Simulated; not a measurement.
# YOs2Si2, LDA: a self-consistent calculation at fixed positions

Program: an electronic-structure code (development build), plane waves with its own PAW datasets. The cell is a known structure type with other elements put in, then strained and with its atoms displaced. It was generated, and needn't be a real material.

## Input

Lengths are in Å, energies in eV and positions fractional. Keys for the starting density, mixing and convergence are left out.

```yaml
crystal:
  lattice:
    - [0.058205, 4.155089, 0.012092]
    - [4.10004, 0.058205, 0.049692]
    - [2.022103, 2.092772, -4.56546]
  atoms:
    - { symbol: "Y", position: [0.00763, 0.994827, 0.00524] }
    - { symbol: Os, position: [0.748821, 0.243248, 0.506271] }
    - { symbol: Os, position: [0.267509, 0.727465, 0.506503] }
    - { symbol: Si, position: [0.364029, 0.410278, 0.215926] }
    - { symbol: Si, position: [0.657914, 0.625825, 0.730178] }
kpoints:
  mp_grid: { grid: [5, 5, 4], shift: [0.5, 0.0, 0.5] }
magnetization:
  spin_polarized: false
scf:
  occupations: { method: fermi_dirac }
  lower_state_search: "off"
hamiltonian:
  pseudopotentials: { kind: paw }
  xc: lda
basis:
  ecutwfc: 420
```

## Result

- Free energy: -27202.8472 eV per cell, -5440.5694 eV per atom (its zero depends on the PAW datasets)
- Energy extrapolated to zero smearing: -27202.7994 eV per cell
- Valence electrons: 51
- k-points at the start of the run: 50
- Spin: not polarised

Electrons near each atom are the smooth valence density's integral over a sphere (radii in Å: Y 1.40, Os 1.40, Si 1.40). The spheres may overlap, only waves up to 11 Å⁻¹ are summed, and the values aren't ionic charges.

| Atom | Electrons |
|---|---|
| Y 1 | 9.01 |
| Os 2 | 15.28 |
| Os 3 | 15.28 |
| Si 4 | 4.13 |
| Si 5 | 4.64 |

Long-wave Fourier components of the smooth valence density, as its integral over the cell times exp(-iG·r), in electrons:

| h k l | d, Å | Re | Im |
|---|---|---|---|
| 0 0 1 | 4.595 | -17.0 | 0.81 |
| 1 0 0 | 3.793 | 3.16 | -0.09 |
| 1 0 1 | 3.777 | 4.93 | -0.97 |
| 0 1 0 | 3.777 | 2.70 | 0.45 |
| 0 1 1 | 3.709 | 5.31 | -0.09 |
| 1 1 1 | 2.959 | -10.7 | -0.29 |
| 1 -1 0 | 2.877 | -10.3 | 2.21 |
| 1 1 0 | 2.513 | 18.9 | 0.52 |
| 0 1 -1 | 2.483 | 5.45 | 0.19 |
| 1 0 -1 | 2.472 | 5.73 | -0.25 |
| 1 1 2 | 2.464 | 18.4 | -0.85 |
| 1 0 2 | 2.459 | 3.71 | -0.20 |
| 1 -1 1 | 2.453 | 18.2 | -2.96 |
| 0 1 2 | 2.425 | 3.95 | 0.00 |

This state isn't known to be the ground state.
